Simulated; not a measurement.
# Zr2Ru2As2O2, PBE +U with spin-orbit coupling: a self-consistent calculation at fixed positions

Program: an electronic-structure code (development build), plane waves with its own PAW datasets. The cell is a known structure type with other elements put in, then strained and with its atoms displaced. It was generated, and needn't be a real material.

## Input

Lengths are in Å, energies in eV and positions fractional. Keys for the starting density, mixing and convergence are left out.

```yaml
crystal:
  lattice:
    - [3.681598, 0.015126, 0.00036]
    - [0.015126, 3.868867, 0.041755]
    - [0.00072, 0.08349, 7.407481]
  atoms:
    - { symbol: Zr, position: [0.245636, 0.223455, 0.133095] }
    - { symbol: Zr, position: [0.7678, 0.745384, 0.883105] }
    - { symbol: Ru, position: [0.705512, 0.243425, 0.494676], spin: 2, spin_axis: [0.0001, 0.01127, 0.99994] }
    - { symbol: Ru, position: [0.274181, 0.792308, 0.507189], spin: 2, spin_axis: [0.0001, 0.01127, 0.99994] }
    - { symbol: As, position: [0.226229, 0.237067, 0.691462] }
    - { symbol: As, position: [0.780581, 0.761961, 0.344045] }
    - { symbol: O, position: [0.789563, 0.253408, 0.998651] }
    - { symbol: O, position: [0.249183, 0.716125, 0.99961] }
kpoints:
  mp_grid: { grid: [5, 5, 3], shift: [0.5, 0.5, 0.5] }
magnetization:
  noncollinear: true
  spin_orbit: true
scf:
  occupations: { method: fermi_dirac }
hamiltonian:
  pseudopotentials: { kind: paw_fr }
  xc: pbe
  hubbard:
    projectors: all-electron-ortho-atomic
    sites: [{ species: Ru, l: d, u_eff: 3.92 }]
basis:
  ecutwfc: 420
```

## Result

- Free energy: -30973.5334 eV per cell, -3871.6917 eV per atom (its zero depends on the PAW datasets)
- Energy extrapolated to zero smearing: -30973.4779 eV per cell
- Valence electrons: 98
- k-points at the start of the run: 75
- Spin: spinor wavefunctions, with every site's spin moment under 0.01 μB

Electrons near each atom are the smooth valence density's integral over a sphere (radii in Å: Zr 1.40, Ru 1.40, As 1.40, O 0.95). The spheres may overlap, only waves up to 11 Å⁻¹ are summed, and the values aren't ionic charges.

| Atom | Electrons |
|---|---|
| Zr 1 | 10.34 |
| Zr 2 | 10.45 |
| Ru 3 | 16.14 |
| Ru 4 | 16.23 |
| As 5 | 14.91 |
| As 6 | 15.36 |
| O 7 | 5.89 |
| O 8 | 5.89 |

Eigenvalues of the Hubbard occupation matrices (spin and orbital together):

- Ru 3 4d: 0.68 0.68 0.75 0.75 0.78 0.78 0.82 0.82 0.84 0.84
- Ru 4 4d: 0.69 0.69 0.76 0.76 0.78 0.78 0.81 0.81 0.84 0.84

Long-wave Fourier components of the smooth valence density, as its integral over the cell times exp(-iG·r), in electrons:

| h k l | d, Å | Re | Im |
|---|---|---|---|
| 0 0 1 | 7.406 | -16.0 | 0.91 |
| 0 1 0 | 3.868 | 5.30 | -0.43 |
| 0 0 2 | 3.703 | 20.0 | 2.78 |
| 1 0 0 | 3.682 | 1.23 | -0.61 |
| 0 1 1 | 3.460 | 4.27 | -2.07 |
| 0 1 -1 | 3.398 | -13.5 | -0.58 |
| 1 0 1 | 3.297 | 14.9 | -1.26 |
| 1 0 -1 | 3.297 | -5.52 | -1.65 |
| 0 1 2 | 2.705 | -22.9 | 2.96 |
| 1 1 0 | 2.678 | -3.80 | -1.24 |
| 1 -1 0 | 2.656 | 3.34 | -3.15 |
| 0 1 -2 | 2.646 | 23.9 | 4.97 |
| 1 0 2 | 2.611 | -29.6 | 5.02 |
| 1 0 -2 | 2.611 | 21.2 | 2.85 |

This state isn't known to be the ground state.
